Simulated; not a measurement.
# Mg4O4H4Sm4, a composed functional: a self-consistent calculation at fixed positions

Program: an electronic-structure code (development build), plane waves with its own PAW datasets. The cell is a known structure type with other elements put in, at an estimated volume. It was generated, and needn't be a real material.

## Input

Lengths are in Å, energies in eV and positions fractional. Keys for the starting density, mixing and convergence are left out.

```yaml
crystal:
  lattice:
    - [11.379877, 0.0, 0.0]
    - [0.0, 3.451406, 0.0]
    - [0.0, 0.0, 5.252994]
  atoms:
    - { symbol: Mg, position: [0.1322, 0.75, 0.5109] }
    - { symbol: Mg, position: [0.3678, 0.25, 0.0109] }
    - { symbol: Mg, position: [0.6322, 0.75, 0.9891] }
    - { symbol: Mg, position: [0.8678, 0.25, 0.4891] }
    - { symbol: O, position: [0.4517, 0.75, 0.7816] }
    - { symbol: O, position: [0.0483, 0.25, 0.2816] }
    - { symbol: O, position: [0.9517, 0.75, 0.7184] }
    - { symbol: O, position: [0.5483, 0.25, 0.2184] }
    - { symbol: H, position: [0.9247, 0.75, 0.916] }
    - { symbol: H, position: [0.5753, 0.25, 0.416] }
    - { symbol: H, position: [0.4247, 0.75, 0.584] }
    - { symbol: H, position: [0.0753, 0.25, 0.084] }
    - { symbol: Sm, position: [0.2047, 0.25, 0.7473] }
    - { symbol: Sm, position: [0.2953, 0.75, 0.2473] }
    - { symbol: Sm, position: [0.7047, 0.25, 0.7527] }
    - { symbol: Sm, position: [0.7953, 0.75, 0.2527] }
kpoints:
  mp_grid: { grid: [2, 5, 4], shift: [0.5, 0.5, 0.5] }
magnetization:
  spin_polarized: false
scf:
  occupations: { method: fermi_dirac }
  lower_state_search: standard
hamiltonian:
  pseudopotentials: { kind: paw }
  xc: { exchange: r2scan, correlation: pbe }
total_charge: -2
basis:
  ecutwfc: 500
```

## Result

- Free energy: -43002.1425 eV per cell, -2687.6339 eV per atom (its zero depends on the PAW datasets)
- Energy extrapolated to zero smearing: -43001.9334 eV per cell
- Valence electrons: 134
- k-points at the start of the run: 6
- Spin: not polarised

Electrons near each atom are the smooth valence density's integral over a sphere (radii in Å: Mg 1.40, O 0.95, H 0.66, Sm 1.40). The spheres may overlap, only waves up to 11 Å⁻¹ are summed, and the values aren't ionic charges.

| Atom | Electrons |
|---|---|
| Mg 1 | 10.12 |
| Mg 2 | 10.12 |
| Mg 3 | 10.12 |
| Mg 4 | 10.12 |
| O 5 | 5.75 |
| O 6 | 5.75 |
| O 7 | 5.75 |
| O 8 | 5.75 |
| H 9 | 0.84 |
| H 10 | 0.84 |
| H 11 | 0.84 |
| H 12 | 0.84 |
| Sm 13 | 14.59 |
| Sm 14 | 14.59 |
| Sm 15 | 14.59 |
| Sm 16 | 14.59 |

Long-wave Fourier components of the smooth valence density, as its integral over the cell times exp(-iG·r), in electrons:

| h k l | d, Å | Re | Im |
|---|---|---|---|
| 2 0 0 | 5.690 | -28.1 | 0.00 |
| 1 0 1 | 4.769 | -24.4 | 0.00 |
| 1 0 -1 | 4.769 | -24.4 | 0.00 |
| 2 0 1 | 3.860 | 13.2 | 0.00 |
| 2 0 -1 | 3.860 | -13.2 | 0.00 |
| 3 0 1 | 3.075 | 21.8 | 0.00 |
| 3 0 -1 | 3.075 | 21.8 | 0.00 |
| 2 1 0 | 2.951 | -2.33 | 0.00 |
| 2 -1 0 | 2.951 | 2.33 | 0.00 |
| 0 1 1 | 2.885 | 12.9 | 0.00 |
| 0 1 -1 | 2.885 | -12.9 | 0.00 |
| 4 0 0 | 2.845 | -7.18 | 0.00 |
| 1 1 1 | 2.796 | -19.7 | 0.00 |
| 1 1 -1 | 2.796 | -19.7 | 0.00 |

This state isn't known to be the ground state.
